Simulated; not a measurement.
# Tl4Se4I4, r2SCAN: a self-consistent calculation at fixed positions

Program: an electronic-structure code (development build), plane waves with its own PAW datasets. The cell is a known structure type with other elements put in, at an estimated volume. It was generated, and needn't be a real material.

## Input

Lengths are in Å, energies in eV and positions fractional. Keys for the starting density, mixing and convergence are left out.

```yaml
crystal:
  lattice:
    - [8.86562, 0.0, 0.0]
    - [0.0, 4.206532, 0.0]
    - [0.0, 0.0, 10.612651]
  atoms:
    - { symbol: Tl, position: [0.1183, 0.25, 0.1285] }
    - { symbol: Tl, position: [0.3817, 0.75, 0.6285] }
    - { symbol: Tl, position: [0.6183, 0.25, 0.3715] }
    - { symbol: Tl, position: [0.8817, 0.75, 0.8715] }
    - { symbol: Se, position: [0.8346, 0.25, 0.0482] }
    - { symbol: Se, position: [0.6654, 0.75, 0.5482] }
    - { symbol: Se, position: [0.3346, 0.25, 0.4518] }
    - { symbol: Se, position: [0.1654, 0.75, 0.9518] }
    - { symbol: I, position: [0.5156, 0.25, 0.8265] }
    - { symbol: I, position: [0.9844, 0.75, 0.3265] }
    - { symbol: I, position: [0.0156, 0.25, 0.6735] }
    - { symbol: I, position: [0.4844, 0.75, 0.1735] }
kpoints:
  mp_grid: { grid: [2, 4, 2], shift: [0.5, 0.0, 0.5] }
magnetization:
  spin_polarized: false
scf:
  occupations: { method: fermi_dirac, width: 0.0222 }
  lower_state_search: "off"
hamiltonian:
  pseudopotentials: { kind: paw }
  xc: r2scan
basis:
  ecutwfc: 500
```

## Result

- Free energy: -97858.9454 eV per cell, -8154.9121 eV per atom (its zero depends on the PAW datasets)
- Energy extrapolated to zero smearing: -97858.9355 eV per cell
- Valence electrons: 184
- k-points at the start of the run: 3
- Spin: not polarised

Electrons near each atom are the smooth valence density's integral over a sphere (radii in Å: Tl 1.40, Se 1.40, I 1.40). The spheres may overlap, only waves up to 11 Å⁻¹ are summed, and the values aren't ionic charges.

| Atom | Electrons |
|---|---|
| Tl 1 | 11.15 |
| Tl 2 | 11.15 |
| Tl 3 | 11.15 |
| Tl 4 | 11.15 |
| Se 5 | 14.91 |
| Se 6 | 14.91 |
| Se 7 | 14.91 |
| Se 8 | 14.91 |
| I 9 | 15.03 |
| I 10 | 15.03 |
| I 11 | 15.03 |
| I 12 | 15.03 |

Long-wave Fourier components of the smooth valence density, as its integral over the cell times exp(-iG·r), in electrons:

| h k l | d, Å | Re | Im |
|---|---|---|---|
| 1 0 1 | 6.804 | 23.3 | 0.00 |
| 1 0 -1 | 6.804 | 23.3 | 0.00 |
| 0 0 2 | 5.306 | 11.9 | 0.00 |
| 1 0 2 | 4.553 | -3.65 | 0.00 |
| 1 0 -2 | 4.553 | 3.65 | 0.00 |
| 2 0 0 | 4.433 | 29.0 | 0.00 |
| 2 0 1 | 4.090 | -3.70 | 0.00 |
| 2 0 -1 | 4.090 | 3.70 | 0.00 |
| 0 1 1 | 3.910 | 3.64 | 0.00 |
| 0 1 -1 | 3.910 | -3.64 | 0.00 |
| 1 1 1 | 3.578 | 26.6 | 0.00 |
| 1 1 -1 | 3.578 | 26.6 | 0.00 |
| 1 -1 1 | 3.578 | -26.6 | 0.00 |
| 1 -1 -1 | 3.578 | -26.6 | 0.00 |

This state isn't known to be the ground state.
